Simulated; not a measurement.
# B4Gd2Rh6, r2SCAN: a self-consistent calculation at fixed positions

Program: an electronic-structure code (development build), plane waves with its own PAW datasets. The cell is strained, with displaced atoms. It was generated, and needn't be a real material.

## Input

Lengths are in Å, energies in eV and positions fractional. Keys for the starting density, mixing and convergence are left out.

```yaml
crystal:
  lattice:
    - [5.513418, -0.028368, -0.158904]
    - [-2.781276, 4.556237, 0.135903]
    - [-0.18305, 0.07509, 6.242141]
  atoms:
    - { symbol: B, position: [0.313287, 0.650792, 0.999063] }
    - { symbol: B, position: [0.319977, 0.668779, 0.495642] }
    - { symbol: B, position: [0.675418, 0.341042, 0.993485] }
    - { symbol: B, position: [0.653815, 0.332596, 0.50269] }
    - { symbol: Gd, position: [0.991539, 0.007057, 0.004136] }
    - { symbol: Gd, position: [0.977072, 0.96485, 0.476068] }
    - { symbol: Rh, position: [0.4889, 0.004057, 0.234443] }
    - { symbol: Rh, position: [0.534312, 0.038541, 0.755311] }
    - { symbol: Rh, position: [0.48744, 0.486286, 0.239608] }
    - { symbol: Rh, position: [0.501507, 0.483735, 0.743441] }
    - { symbol: Rh, position: [0.02525, 0.507571, 0.248973] }
    - { symbol: Rh, position: [0.013731, 0.529978, 0.768126] }
kpoints:
  mp_grid: { grid: [4, 4, 3], shift: [0.0, 0.5, 0.5] }
magnetization:
  spin_polarized: false
scf:
  occupations: { method: fermi_dirac }
  lower_state_search: standard
hamiltonian:
  pseudopotentials: { kind: paw }
  xc: r2scan
basis:
  ecutwfc: 500
```

## Result

- Free energy: -57801.5424 eV per cell, -4816.7952 eV per atom (its zero depends on the PAW datasets)
- Energy extrapolated to zero smearing: -57801.3609 eV per cell
- Valence electrons: 150
- k-points at the start of the run: 24
- Spin: not polarised

Electrons near each atom are the smooth valence density's integral over a sphere (radii in Å: B 1.15, Gd 1.40, Rh 1.40). The spheres may overlap, only waves up to 11 Å⁻¹ are summed, and the values aren't ionic charges.

| Atom | Electrons |
|---|---|
| B 1 | 3.20 |
| B 2 | 2.94 |
| B 3 | 3.21 |
| B 4 | 3.03 |
| Gd 5 | 15.98 |
| Gd 6 | 15.95 |
| Rh 7 | 16.77 |
| Rh 8 | 16.83 |
| Rh 9 | 16.71 |
| Rh 10 | 16.71 |
| Rh 11 | 16.82 |
| Rh 12 | 16.79 |

Long-wave Fourier components of the smooth valence density, as its integral over the cell times exp(-iG·r), in electrons:

| h k l | d, Å | Re | Im |
|---|---|---|---|
| 0 0 1 | 6.233 | 4.35 | -2.66 |
| 1 -1 0 | 4.728 | -4.25 | -3.18 |
| 1 0 0 | 4.689 | -3.82 | 0.15 |
| 0 1 0 | 4.541 | -4.72 | -0.66 |
| 1 -1 -1 | 3.885 | -6.02 | 4.51 |
| 1 0 -1 | 3.815 | 5.61 | 0.83 |
| 0 1 1 | 3.713 | 1.69 | -5.36 |
| 1 0 1 | 3.682 | -5.28 | -3.22 |
| 1 -1 1 | 3.659 | 0.39 | -0.24 |
| 0 1 -1 | 3.629 | -1.64 | -0.93 |
| 0 0 2 | 3.116 | -38.7 | 1.44 |
| 2 -1 0 | 2.753 | 3.90 | 5.47 |
| 1 -1 -2 | 2.680 | 34.9 | 2.99 |
| 1 -2 0 | 2.663 | 3.40 | 0.04 |

This state isn't known to be the ground state.
